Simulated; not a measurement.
# CoLi11Cl12, r2SCAN: a self-consistent calculation at fixed positions

Program: an electronic-structure code (development build), plane waves with its own PAW datasets. The cell is a crystal's, with a point defect. It was generated, and needn't be a real material.

## Input

Lengths are in Å, energies in eV and positions fractional. Keys for the starting density, mixing and convergence are left out.

```yaml
crystal:
  lattice:
    - [0.0, 5.1401324, 5.1401324]
    - [5.1401324, 0.0, 5.1401324]
    - [7.7101986, 7.7101986, 0.0]
  atoms:
    - { symbol: Co, position: [0.0, 0.0, 0.0], spin: 3.0 }
    - { symbol: Li, position: [0.0, 0.0, 0.333333333] }
    - { symbol: Li, position: [0.0, 0.0, 0.666666667] }
    - { symbol: Li, position: [0.0, 0.5, 0.0] }
    - { symbol: Li, position: [0.0, 0.5, 0.333333333] }
    - { symbol: Li, position: [0.0, 0.5, 0.666666667] }
    - { symbol: Li, position: [0.5, 0.0, 0.0] }
    - { symbol: Li, position: [0.5, 0.0, 0.333333333] }
    - { symbol: Li, position: [0.5, 0.0, 0.666666667] }
    - { symbol: Li, position: [0.5, 0.5, 0.0] }
    - { symbol: Li, position: [0.5, 0.5, 0.333333333] }
    - { symbol: Li, position: [0.5, 0.5, 0.666666667] }
    - { symbol: Cl, position: [0.25, 0.25, 0.166666667] }
    - { symbol: Cl, position: [0.25, 0.25, 0.5] }
    - { symbol: Cl, position: [0.25, 0.25, 0.833333333] }
    - { symbol: Cl, position: [0.25, 0.75, 0.166666667] }
    - { symbol: Cl, position: [0.25, 0.75, 0.5] }
    - { symbol: Cl, position: [0.25, 0.75, 0.833333333] }
    - { symbol: Cl, position: [0.75, 0.25, 0.166666667] }
    - { symbol: Cl, position: [0.75, 0.25, 0.5] }
    - { symbol: Cl, position: [0.75, 0.25, 0.833333333] }
    - { symbol: Cl, position: [0.75, 0.75, 0.166666667] }
    - { symbol: Cl, position: [0.75, 0.75, 0.5] }
    - { symbol: Cl, position: [0.75, 0.75, 0.833333333] }
kpoints:
  mp_grid: { grid: [3, 3, 2], shift: [0.0, 0.0, 0.0] }
magnetization:
  spin_polarized: true
scf:
  occupations: { method: fermi_dirac, width: 0.0172 }
hamiltonian:
  pseudopotentials: { kind: paw }
  xc: r2scan
basis:
  ecutwfc: 500
total_charge: 1
```

## Result

- Free energy: -20441.0197 eV per cell, -851.7092 eV per atom (its zero depends on the PAW datasets)
- Energy extrapolated to zero smearing: -20441.0197 eV per cell
- Valence electrons: 133
- k-points at the start of the run: 8
- Spin: collinear
- Total spin moment of the cell: about 3.0 μB

Electrons near each atom are the smooth valence density's integral over a sphere (radii in Å: Co 1.39, Li 1.40, Cl 1.28). The spheres may overlap, only waves up to 11 Å⁻¹ are summed, and the values aren't ionic charges. The spin moments are the program's own, from other spheres that don't overlap.

| Atom | Electrons | Spin moment, μB |
|---|---|---|
| Co 1 | 15.74 | 2.68 |
| Li 2 | 2.61 | 0.00 |
| Li 3 | 2.61 | 0.00 |
| Li 4 | 2.62 | 0.00 |
| Li 5 | 2.61 | 0.00 |
| Li 6 | 2.61 | 0.00 |
| Li 7 | 2.62 | 0.00 |
| Li 8 | 2.61 | 0.00 |
| Li 9 | 2.61 | 0.00 |
| Li 10 | 2.61 | 0.00 |
| Li 11 | 2.58 | 0.01 |
| Li 12 | 2.58 | 0.01 |
| Cl 13 | 6.27 | 0.00 |
| Cl 14 | 6.27 | 0.00 |
| Cl 15 | 6.26 | 0.04 |
| Cl 16 | 6.26 | 0.04 |
| Cl 17 | 6.27 | 0.00 |
| Cl 18 | 6.26 | 0.04 |
| Cl 19 | 6.26 | 0.04 |
| Cl 20 | 6.27 | 0.00 |
| Cl 21 | 6.26 | 0.04 |
| Cl 22 | 6.26 | 0.04 |
| Cl 23 | 6.27 | 0.00 |
| Cl 24 | 6.27 | 0.00 |

Long-wave Fourier components of the smooth valence density, as its integral over the cell times exp(-iG·r), in electrons:

| h k l | d, Å | Re | Im |
|---|---|---|---|
| 0 0 1 | 8.903 | 13.3 | 0.00 |
| 1 1 1 | 6.295 | 12.9 | 0.00 |
| 0 1 0 | 5.935 | 12.9 | 0.00 |
| 0 1 1 | 5.935 | 12.7 | 0.00 |
| 1 0 0 | 5.935 | 12.9 | 0.00 |
| 1 0 1 | 5.935 | 12.7 | 0.00 |
| 1 1 2 | 5.140 | 12.6 | 0.00 |
| 1 1 0 | 5.140 | 12.4 | 0.00 |
| 0 0 2 | 4.452 | 12.4 | 0.00 |
| 0 1 2 | 4.319 | 11.9 | 0.00 |
| 0 1 -1 | 4.319 | 12.1 | 0.00 |
| 1 0 2 | 4.319 | 11.9 | 0.00 |
| 1 0 -1 | 4.319 | 12.1 | 0.00 |
| 1 1 3 | 3.635 | 11.5 | 0.00 |

This state isn't known to be the ground state.
